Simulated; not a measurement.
# LaO2Rb, r2SCAN: a self-consistent calculation at fixed positions

Program: an electronic-structure code (development build), plane waves with its own PAW datasets. The cell is a known structure type with other elements put in, then strained and with its atoms displaced. It was generated, and needn't be a real material.

## Input

Lengths are in Å, energies in eV and positions fractional. Keys for the starting density, mixing and convergence are left out.

```yaml
crystal:
  lattice:
    - [3.523499, 0.029263, 0.022036]
    - [-1.736407, 3.056923, -0.039661]
    - [0.02429, -2.109515, 6.647312]
  atoms:
    - { symbol: La, position: [0.505556, 0.022233, 0.494821] }
    - { symbol: O, position: [0.240824, 0.412922, 0.681271] }
    - { symbol: O, position: [0.755344, 0.525315, 0.35263] }
    - { symbol: Rb, position: [0.941857, 0.89853, 0.992366] }
kpoints:
  mp_grid: { grid: [6, 6, 3], shift: [0.0, 0.0, 0.5] }
magnetization:
  spin_polarized: false
scf:
  occupations: { method: fermi_dirac, width: 0.1078 }
  lower_state_search: "off"
hamiltonian:
  pseudopotentials: { kind: paw }
  xc: r2scan
basis:
  ecutwfc: 500
```

## Result

- Free energy: -10684.7049 eV per cell, -2671.1762 eV per atom (its zero depends on the PAW datasets)
- Energy extrapolated to zero smearing: -10684.7049 eV per cell
- Valence electrons: 32
- k-points at the start of the run: 56
- Spin: not polarised

Electrons near each atom are the smooth valence density's integral over a sphere (radii in Å: La 1.40, O 0.95, Rb 1.40). The spheres may overlap, only waves up to 11 Å⁻¹ are summed, and the values aren't ionic charges.

| Atom | Electrons |
|---|---|
| La 1 | 8.67 |
| O 2 | 5.74 |
| O 3 | 5.81 |
| Rb 4 | 7.51 |

Long-wave Fourier components of the smooth valence density, as the integral over the cell of the density times exp(-iG·r), in electrons:

| h k l | d, Å | Re | Im |
|---|---|---|---|
| 0 0 1 | 6.627 | -7.31 | 0.75 |
| 0 0 2 | 3.313 | 4.79 | 1.76 |
| 0 1 -1 | 3.043 | 1.04 | 3.59 |
| 1 0 0 | 3.043 | 0.20 | 1.66 |
| 1 -1 0 | 2.990 | 2.70 | -2.04 |
| 1 0 -1 | 2.939 | -0.18 | 0.06 |
| 0 1 0 | 2.919 | -1.23 | 0.21 |
| 1 -1 1 | 2.918 | -0.67 | 2.14 |
| 0 1 -2 | 2.635 | 12.0 | 3.66 |
| 1 0 1 | 2.619 | 13.3 | 0.71 |
| 1 -1 -1 | 2.567 | 11.7 | -1.25 |
| 1 -1 2 | 2.436 | 5.23 | -3.06 |
| 1 0 -2 | 2.432 | 6.64 | 2.55 |
| 0 1 1 | 2.409 | 5.57 | 2.62 |

This state isn't known to be the ground state.
